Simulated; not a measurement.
# Pb4Ho2, a composed functional: a self-consistent calculation at fixed positions

Program: an electronic-structure code (development build), plane waves with its own PAW datasets. The cell is a known structure type with other elements put in, at an estimated volume. It was generated, and needn't be a real material.

## Input

Lengths are in Å, energies in eV and positions fractional. Keys for the starting density, mixing and convergence are left out.

```yaml
crystal:
  lattice:
    - [4.411936, 0.0, 0.0]
    - [0.0, 4.411936, 0.0]
    - [0.0, 0.0, 8.841738]
  atoms:
    - { symbol: Pb, position: [0.0, 0.0, 0.0] }
    - { symbol: Pb, position: [0.5, 0.5, 0.0] }
    - { symbol: Pb, position: [0.5, 0.0, 0.643] }
    - { symbol: Pb, position: [0.0, 0.5, 0.357] }
    - { symbol: Ho, position: [0.5, 0.0, 0.28] }
    - { symbol: Ho, position: [0.0, 0.5, 0.72] }
kpoints:
  mp_grid: { grid: [3, 3, 1], shift: [0, 0, 0] }
magnetization:
  spin_polarized: false
scf:
  occupations: { method: fermi_dirac, width: 0.0139 }
hamiltonian:
  pseudopotentials: { kind: paw }
  xc: { preset: r2scan0, exx: 0.305 }
basis:
  ecutwfc: 500
```

## Result

The hybrid ran on the mesh above. Its free energy and density were then corrected to a 4×4×2 mesh, by adding the change that an r2SCAN run showed between the two meshes.

- Free energy: -70315.4624 eV per cell, -11719.2437 eV per atom (its zero depends on the PAW datasets)
- Valence electrons: 98
- Spin: not polarised

Electrons near each atom are the smooth valence density's integral over a sphere (radii in Å: Pb 1.40, Ho 1.40). The spheres may overlap, only waves up to 11 Å⁻¹ are summed, and the values aren't ionic charges.

| Atom | Electrons |
|---|---|
| Pb 1 | 12.10 |
| Pb 2 | 12.09 |
| Pb 3 | 12.13 |
| Pb 4 | 12.14 |
| Ho 5 | 18.72 |
| Ho 6 | 18.72 |

Long-wave Fourier components of the smooth valence density, as its integral over the cell times exp(-iG·r), in electrons:

| h k l | d, Å | Re | Im |
|---|---|---|---|
| 0 0 1 | 8.842 | 2.26 | -0.01 |
| 0 0 2 | 4.421 | -15.0 | 0.03 |
| 0 1 0 | 4.412 | -0.03 | 0.00 |
| 1 0 0 | 4.412 | -0.02 | 0.01 |
| 0 1 1 | 3.948 | 0.03 | -15.8 |
| 0 1 -1 | 3.948 | 0.04 | 15.8 |
| 1 0 1 | 3.948 | 0.03 | 15.8 |
| 1 0 -1 | 3.948 | 0.01 | -15.8 |
| 0 1 2 | 3.123 | 0.01 | -5.12 |
| 0 1 -2 | 3.123 | 0.01 | 5.12 |
| 1 0 2 | 3.123 | 0.01 | 5.15 |
| 1 0 -2 | 3.123 | 0.01 | -5.16 |
| 1 1 0 | 3.120 | -27.3 | 0.02 |
| 1 -1 0 | 3.120 | -27.3 | 0.01 |

This state isn't known to be the ground state.
